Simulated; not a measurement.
# YbSe, HSE06: a self-consistent calculation at fixed positions

Program: an electronic-structure code (development build), plane waves with its own PAW datasets. The cell is a known structure type with other elements put in, at an estimated volume. It was generated, and needn't be a real material.

## Input

Lengths are in Å, energies in eV and positions fractional. Keys for the starting density, mixing and convergence are left out.

```yaml
crystal:
  lattice:
    - [0.0, 2.909013, 2.909013]
    - [2.909013, 0.0, 2.909013]
    - [2.909013, 2.909013, 0.0]
  atoms:
    - { symbol: Yb, position: [0.0, 0.0, 0.0], spin: 1.0 }
    - { symbol: Se, position: [0.5, 0.5, 0.5] }
kpoints:
  mp_grid: { grid: [3, 3, 3], shift: [0, 0, 0] }
magnetization:
  spin_polarized: true
scf:
  occupations: { method: fermi_dirac, width: 0.0564 }
hamiltonian:
  pseudopotentials: { kind: paw }
  xc: hse06
basis:
  ecutwfc: 420
```

## Result

The hybrid ran on the mesh above. Its free energy and density were then corrected to a 5×5×5 mesh, by adding the change that a PBE run showed between the two meshes.

- Free energy: -19268.6482 eV per cell, -9634.3241 eV per atom (its zero depends on the PAW datasets)
- Valence electrons: 40
- k-points at the start of the run: 4
- Spin: collinear, with every site's spin moment under 0.01 μB

Electrons near each atom are the smooth valence density's integral over a sphere (radii in Å: Yb 1.40, Se 1.40). The spheres may overlap, only waves up to 11 Å⁻¹ are summed, and the values aren't ionic charges.

| Atom | Electrons |
|---|---|
| Yb 1 | 22.12 |
| Se 2 | 15.19 |

Long-wave Fourier components of the smooth valence density, as its integral over the cell times exp(-iG·r), in electrons:

| h k l | d, Å | Re | Im |
|---|---|---|---|
| 0 0 1 | 3.359 | 5.86 | 0.00 |
| 0 1 0 | 3.359 | 5.86 | 0.00 |
| 1 0 0 | 3.359 | 5.86 | 0.00 |
| 1 1 1 | 3.359 | 5.86 | 0.00 |
| 0 1 1 | 2.909 | 27.0 | 0.00 |
| 1 0 1 | 2.909 | 27.0 | 0.00 |
| 1 1 0 | 2.909 | 27.0 | 0.00 |
| 0 1 -1 | 2.057 | 20.4 | 0.00 |
| 1 0 -1 | 2.057 | 20.4 | 0.00 |
| 1 1 2 | 2.057 | 20.4 | 0.00 |
| 1 2 1 | 2.057 | 20.4 | 0.00 |
| 1 -1 0 | 2.057 | 20.4 | 0.00 |
| 2 1 1 | 2.057 | 20.4 | 0.00 |
| 0 1 2 | 1.754 | 3.60 | 0.00 |

This state isn't known to be the ground state.
